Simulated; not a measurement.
# I2Am2O2, PBE0: a self-consistent calculation at fixed positions

Program: an electronic-structure code (development build), plane waves with its own PAW datasets. The cell matches entry 4031506 of the Crystallography Open Database, at 1.028 times its volume per atom.

## Input

Lengths are in Å, energies in eV and positions fractional. Keys for the starting density, mixing and convergence are left out.

```yaml
crystal:
  lattice:
    - [4.047912, 0.0, 0.0]
    - [0.0, 4.047912, 0.0]
    - [0.0, 0.0, 9.288702]
  atoms:
    - { symbol: I, position: [0.25, 0.25, 0.649] }
    - { symbol: I, position: [0.75, 0.75, 0.351] }
    - { symbol: Am, position: [0.25, 0.25, 0.206] }
    - { symbol: Am, position: [0.75, 0.75, 0.794] }
    - { symbol: O, position: [0.75, 0.25, 0.0] }
    - { symbol: O, position: [0.25, 0.75, 0.0] }
kpoints:
  mp_grid: { grid: [3, 3, 1], shift: [0, 0, 0] }
magnetization:
  spin_polarized: false
scf:
  occupations: { method: fermi_dirac }
hamiltonian:
  pseudopotentials: { kind: paw }
  xc: pbe0
basis:
  ecutwfc: 420
```

## Result

The hybrid ran on the mesh above. Its free energy and density were then corrected to a 5×5×2 mesh, by adding the change that a PBE run showed between the two meshes.

- Free energy: -47378.9133 eV per cell, -7896.4855 eV per atom (its zero depends on the PAW datasets)
- Valence electrons: 80
- Spin: not polarised

Electrons near each atom are the smooth valence density's integral over a sphere (radii in Å: I 1.40, Am 1.40, O 0.95). The spheres may overlap, only waves up to 11 Å⁻¹ are summed, and the values aren't ionic charges.

| Atom | Electrons |
|---|---|
| I 1 | 15.22 |
| I 2 | 15.22 |
| Am 3 | 14.07 |
| Am 4 | 14.07 |
| O 5 | 5.45 |
| O 6 | 5.45 |

Long-wave Fourier components of the smooth valence density, as the integral over the cell of the density times exp(-iG·r), in electrons:

| h k l | d, Å | Re | Im |
|---|---|---|---|
| 0 0 1 | 9.289 | 1.58 | 0.00 |
| 0 0 2 | 4.644 | -17.4 | 0.00 |
| 0 1 1 | 3.711 | -0.92 | 0.00 |
| 0 1 -1 | 3.711 | 0.93 | 0.00 |
| 1 0 1 | 3.711 | -0.94 | 0.00 |
| 1 0 -1 | 3.711 | 0.94 | 0.00 |
| 0 0 3 | 3.096 | 16.1 | 0.00 |
| 0 1 2 | 3.051 | -28.6 | 0.00 |
| 0 1 -2 | 3.051 | 28.6 | 0.00 |
| 1 0 2 | 3.051 | -28.6 | 0.00 |
| 1 0 -2 | 3.051 | 28.6 | 0.00 |
| 1 1 0 | 2.862 | -26.9 | 0.00 |
| 1 -1 0 | 2.862 | 26.9 | 0.00 |
| 1 1 1 | 2.735 | 15.3 | 0.00 |

This state isn't known to be the ground state.
